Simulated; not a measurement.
# O6EuTa2, PBE: a self-consistent calculation at fixed positions

Program: an electronic-structure code (development build), plane waves with its own PAW datasets. The cell is disordered. It was generated, and needn't be a real material.

## Input

Lengths are in Å, energies in eV and positions fractional. Keys for the starting density, mixing and convergence are left out.

```yaml
crystal:
  lattice:
    - [5.249216, -0.643472, -0.270255]
    - [-0.28372, 5.261059, 0.648102]
    - [-0.965729, 0.094481, 4.701336]
  atoms:
    - { symbol: O, position: [0.426648, 0.712053, 0.944478] }
    - { symbol: O, position: [0.067028, 0.094096, 0.030222] }
    - { symbol: O, position: [0.778613, 0.184833, 0.079161] }
    - { symbol: O, position: [0.515333, 0.379069, 0.929395] }
    - { symbol: Eu, position: [0.510826, 0.905657, 0.434594] }
    - { symbol: O, position: [0.362881, 0.032165, 0.868228] }
    - { symbol: O, position: [0.426858, 0.433988, 0.29903] }
    - { symbol: Ta, position: [0.945752, 0.641598, 0.956518] }
    - { symbol: Ta, position: [0.067204, 0.305796, 0.545213] }
kpoints:
  mp_grid: { grid: [4, 4, 4], shift: [0.5, 0.5, 0.0] }
magnetization:
  spin_polarized: false
scf:
  occupations: { method: fermi_dirac }
  lower_state_search: "off"
hamiltonian:
  pseudopotentials: { kind: paw }
  xc: pbe
basis:
  ecutwfc: 420
```

## Result

- Free energy: -32013.9909 eV per cell, -3557.1101 eV per atom (its zero depends on the PAW datasets)
- Energy extrapolated to zero smearing: -32013.5342 eV per cell
- Valence electrons: 79
- k-points at the start of the run: 32
- Spin: not polarised

Electrons near each atom are the smooth valence density's integral over a sphere (radii in Å: O 0.95, Eu 1.40, Ta 1.40). The spheres may overlap, only waves up to 11 Å⁻¹ are summed, and the values aren't ionic charges.

| Atom | Electrons |
|---|---|
| O 1 | 5.44 |
| O 2 | 5.45 |
| O 3 | 5.45 |
| O 4 | 5.40 |
| Eu 5 | 14.64 |
| O 6 | 5.47 |
| O 7 | 5.41 |
| Ta 8 | 10.69 |
| Ta 9 | 10.70 |

Long-wave Fourier components of the smooth valence density, as its integral over the cell times exp(-iG·r), in electrons:

| h k l | d, Å | Re | Im |
|---|---|---|---|
| 0 1 0 | 5.190 | 3.17 | -3.76 |
| 1 0 0 | 5.068 | -7.81 | -5.13 |
| 0 0 1 | 4.618 | 9.49 | -0.62 |
| 1 -1 0 | 3.929 | -5.93 | 8.19 |
| 1 0 -1 | 3.890 | 3.07 | -1.97 |
| 0 1 1 | 3.655 | -5.67 | 0.28 |
| 1 -1 -1 | 3.476 | -2.31 | -17.2 |
| 1 1 0 | 3.384 | -7.61 | -9.42 |
| 0 1 -1 | 3.276 | -2.92 | 2.70 |
| 1 0 1 | 3.077 | 8.52 | 7.65 |
| 1 1 -1 | 2.844 | 11.1 | 9.70 |
| 1 -1 1 | 2.667 | 9.83 | -15.3 |
| 1 1 1 | 2.628 | 16.8 | 0.36 |
| 0 2 0 | 2.595 | 0.01 | 2.81 |

This state isn't known to be the ground state.
